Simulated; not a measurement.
# OsF6Na, PBEsol: a self-consistent calculation at fixed positions

Program: an electronic-structure code (development build), plane waves with its own PAW datasets. The cell is a known structure type with other elements put in, at an estimated volume. It was generated, and needn't be a real material.

## Input

Lengths are in Å, energies in eV and positions fractional. Keys for the starting density, mixing and convergence are left out.

```yaml
crystal:
  lattice:
    - [4.689288, 0.0, 0.0]
    - [-0.5861, 4.652514, 0.0]
    - [-0.5861, -0.664562, 4.604813]
  atoms:
    - { symbol: Os, position: [0.0, 0.0, 0.0] }
    - { symbol: F, position: [0.717, 0.789, 0.103] }
    - { symbol: F, position: [0.103, 0.717, 0.789] }
    - { symbol: F, position: [0.789, 0.103, 0.717] }
    - { symbol: F, position: [0.283, 0.211, 0.897] }
    - { symbol: F, position: [0.897, 0.283, 0.211] }
    - { symbol: F, position: [0.211, 0.897, 0.283] }
    - { symbol: Na, position: [0.5, 0.5, 0.5] }
kpoints:
  mp_grid: { grid: [4, 4, 4], shift: [0.0, 0.0, 0.0] }
magnetization:
  spin_polarized: false
scf:
  occupations: { method: gaussian, width: 0.024 }
  lower_state_search: "off"
hamiltonian:
  pseudopotentials: { kind: paw }
  xc: pbesol
basis:
  ecutwfc: 420
```

## Result

- Free energy: -17524.0944 eV per cell, -2190.5118 eV per atom (its zero depends on the PAW datasets)
- Energy extrapolated to zero smearing: -17524.0897 eV per cell
- Valence electrons: 67
- k-points at the start of the run: 14
- Spin: not polarised

Electrons near each atom are the smooth valence density's integral over a sphere (radii in Å: Os 1.40, F 0.96, Na 1.40). The spheres may overlap, only waves up to 11 Å⁻¹ are summed, and the values aren't ionic charges.

| Atom | Electrons |
|---|---|
| Os 1 | 18.91 |
| F 2 | 6.90 |
| F 3 | 6.90 |
| F 4 | 6.90 |
| F 5 | 6.90 |
| F 6 | 6.90 |
| F 7 | 6.90 |
| Na 8 | 8.09 |

Long-wave Fourier components of the smooth valence density, as its integral over the cell times exp(-iG·r), in electrons:

| h k l | d, Å | Re | Im |
|---|---|---|---|
| 1 0 0 | 4.605 | 15.0 | 0.00 |
| 0 0 1 | 4.605 | 15.0 | 0.00 |
| 0 1 0 | 4.605 | 15.0 | 0.00 |
| 1 0 -1 | 3.517 | 14.2 | 0.00 |
| 0 1 -1 | 3.517 | 14.2 | 0.00 |
| 1 -1 0 | 3.517 | 14.2 | 0.00 |
| 1 1 0 | 3.046 | 17.9 | 0.00 |
| 0 1 1 | 3.046 | 17.9 | 0.00 |
| 1 0 1 | 3.046 | 17.9 | 0.00 |
| 1 1 -1 | 2.795 | 8.32 | 0.00 |
| 1 -1 1 | 2.795 | 8.32 | 0.00 |
| 1 -1 -1 | 2.795 | 8.32 | 0.00 |
| 1 1 1 | 2.345 | -20.8 | 0.00 |
| 2 0 0 | 2.302 | -1.53 | 0.00 |

This state isn't known to be the ground state.
